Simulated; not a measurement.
# Ti2O4, PBE +U with spin-orbit coupling: a self-consistent calculation at fixed positions

Program: an electronic-structure code (development build), plane waves with its own PAW datasets. The cell matches entry 1530151 of the Crystallography Open Database, at 1.000 times its volume per atom.

## Input

Lengths are in Å, energies in eV and positions fractional. Keys for the starting density, mixing and convergence are left out.

```yaml
crystal:
  lattice:
    - [-1.89, 1.89, 4.755]
    - [1.89, -1.89, 4.755]
    - [1.89, 1.89, -4.755]
  atoms:
    - { symbol: Ti, position: [0.0, 0.0, 0.0], spin: 1, spin_axis: [0.34649, 0.34649, -0.87172] }
    - { symbol: Ti, position: [0.75, 0.25, 0.5], spin: 1, spin_axis: [0.34649, 0.34649, -0.87172] }
    - { symbol: O, position: [0.1775, 0.1775, 0.0] }
    - { symbol: O, position: [0.9275, 0.4275, 0.5] }
    - { symbol: O, position: [0.5725, 0.0725, 0.5] }
    - { symbol: O, position: [0.8225, 0.8225, 0.0] }
kpoints:
  mp_grid: { grid: [5, 5, 7], shift: [0.5, 0.5, 0.5] }
magnetization:
  noncollinear: true
  spin_orbit: true
scf:
  occupations: { method: fermi_dirac }
hamiltonian:
  pseudopotentials: { kind: paw_fr }
  xc: pbe
  hubbard:
    projectors: all-electron-ortho-atomic
    sites: [{ species: Ti, l: d, u_eff: 1.93 }]
basis:
  ecutwfc: 420
```

## Result

- Free energy: -7269.6644 eV per cell, -1211.6107 eV per atom (its zero depends on the PAW datasets)
- Energy extrapolated to zero smearing: -7269.6644 eV per cell
- Valence electrons: 48
- k-points at the start of the run: 54
- Spin: spinor wavefunctions, with every site's spin moment under 0.01 μB

Electrons near each atom are the smooth valence density's integral over a sphere (radii in Å: Ti 1.40, O 0.95). The spheres may overlap, only waves up to 11 Å⁻¹ are summed, and the values aren't ionic charges.

| Atom | Electrons |
|---|---|
| Ti 1 | 13.02 |
| Ti 2 | 13.02 |
| O 3 | 5.93 |
| O 4 | 5.93 |
| O 5 | 5.93 |
| O 6 | 5.93 |

Eigenvalues of the Hubbard occupation matrices (spin and orbital together):

- Ti 1 3d: 0.12 0.12 0.20 0.20 0.20 0.20 0.26 0.26 0.35 0.35
- Ti 2 3d: 0.12 0.12 0.20 0.20 0.20 0.20 0.26 0.26 0.35 0.35

Long-wave Fourier components of the smooth valence density, as its integral over the cell times exp(-iG·r), in electrons:

| h k l | d, Å | Re | Im |
|---|---|---|---|
| 1 0 -1 | 3.513 | 12.3 | -12.3 |
| 0 1 0 | 3.513 | 12.3 | -12.3 |
| 0 1 -1 | 3.513 | 12.3 | 12.3 |
| 1 0 0 | 3.513 | 12.3 | 12.3 |
| 2 1 -2 | 2.429 | -1.64 | -1.64 |
| 1 2 -2 | 2.429 | -1.64 | 1.64 |
| 1 2 -1 | 2.429 | -1.64 | -1.64 |
| 2 1 -1 | 2.429 | -1.64 | 1.64 |
| 2 2 -2 | 2.377 | 7.77 | 0.00 |
| 2 0 -1 | 2.330 | 2.44 | 0.00 |
| 0 2 -1 | 2.330 | 2.44 | 0.00 |
| 1 1 0 | 2.330 | 2.44 | 0.00 |
| 1 1 -2 | 2.330 | 2.44 | 0.00 |
| 1 -1 1 | 1.890 | 20.5 | 0.00 |

This state isn't known to be the ground state.
